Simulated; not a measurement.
# NaCl, a composed functional: a self-consistent calculation at fixed positions

Program: an electronic-structure code (development build), plane waves with its own PAW datasets. The cell matches entry 9006373 of the Crystallography Open Database, at 1.049 times its volume per atom.

## Input

Lengths are in Å, energies in eV and positions fractional. Keys for the starting density, mixing and convergence are left out.

```yaml
crystal:
  lattice:
    - [0.0, 2.85851284, 2.85851284]
    - [2.85851284, 0.0, 2.85851284]
    - [2.85851284, 2.85851284, 0.0]
  atoms:
    - { symbol: Na, position: [0.0, 0.0, 0.0] }
    - { symbol: Cl, position: [0.5, 0.5, 0.5] }
kpoints:
  mp_grid: { grid: [5, 5, 5], shift: [0.0, 0.0, 0.0] }
magnetization:
  spin_polarized: false
scf:
  occupations: { method: fermi_dirac }
  lower_state_search: "off"
hamiltonian:
  pseudopotentials: { kind: paw }
  xc: { exchange: r2scan, correlation: pbe }
basis:
  ecutwfc: 500
```

## Result

- Free energy: -2576.4996 eV per cell, -1288.2498 eV per atom (its zero depends on the PAW datasets)
- Energy extrapolated to zero smearing: -2576.4996 eV per cell
- Valence electrons: 16
- k-points at the start of the run: 10
- Spin: not polarised

Electrons near each atom are the smooth valence density's integral over a sphere (radii in Å: Na 1.40, Cl 1.28). The spheres may overlap, only waves up to 11 Å⁻¹ are summed, and the values aren't ionic charges.

| Atom | Electrons |
|---|---|
| Na 1 | 8.20 |
| Cl 2 | 6.27 |

Long-wave Fourier components of the smooth valence density, as its integral over the cell times exp(-iG·r), in electrons:

| h k l | d, Å | Re | Im |
|---|---|---|---|
| 0 0 1 | 3.301 | 2.85 | 0.00 |
| 0 1 0 | 3.301 | 2.85 | 0.00 |
| 1 0 0 | 3.301 | 2.85 | 0.00 |
| 1 1 1 | 3.301 | 2.85 | 0.00 |
| 0 1 1 | 2.858 | 9.83 | 0.00 |
| 1 0 1 | 2.858 | 9.83 | 0.00 |
| 1 1 0 | 2.858 | 9.83 | 0.00 |
| 0 1 -1 | 2.021 | 6.79 | 0.00 |
| 1 0 -1 | 2.021 | 6.79 | 0.00 |
| 1 1 2 | 2.021 | 6.79 | 0.00 |
| 1 2 1 | 2.021 | 6.79 | 0.00 |
| 1 -1 0 | 2.021 | 6.79 | 0.00 |
| 2 1 1 | 2.021 | 6.79 | 0.00 |
| 0 1 2 | 1.724 | 4.05 | 0.00 |

This state isn't known to be the ground state.
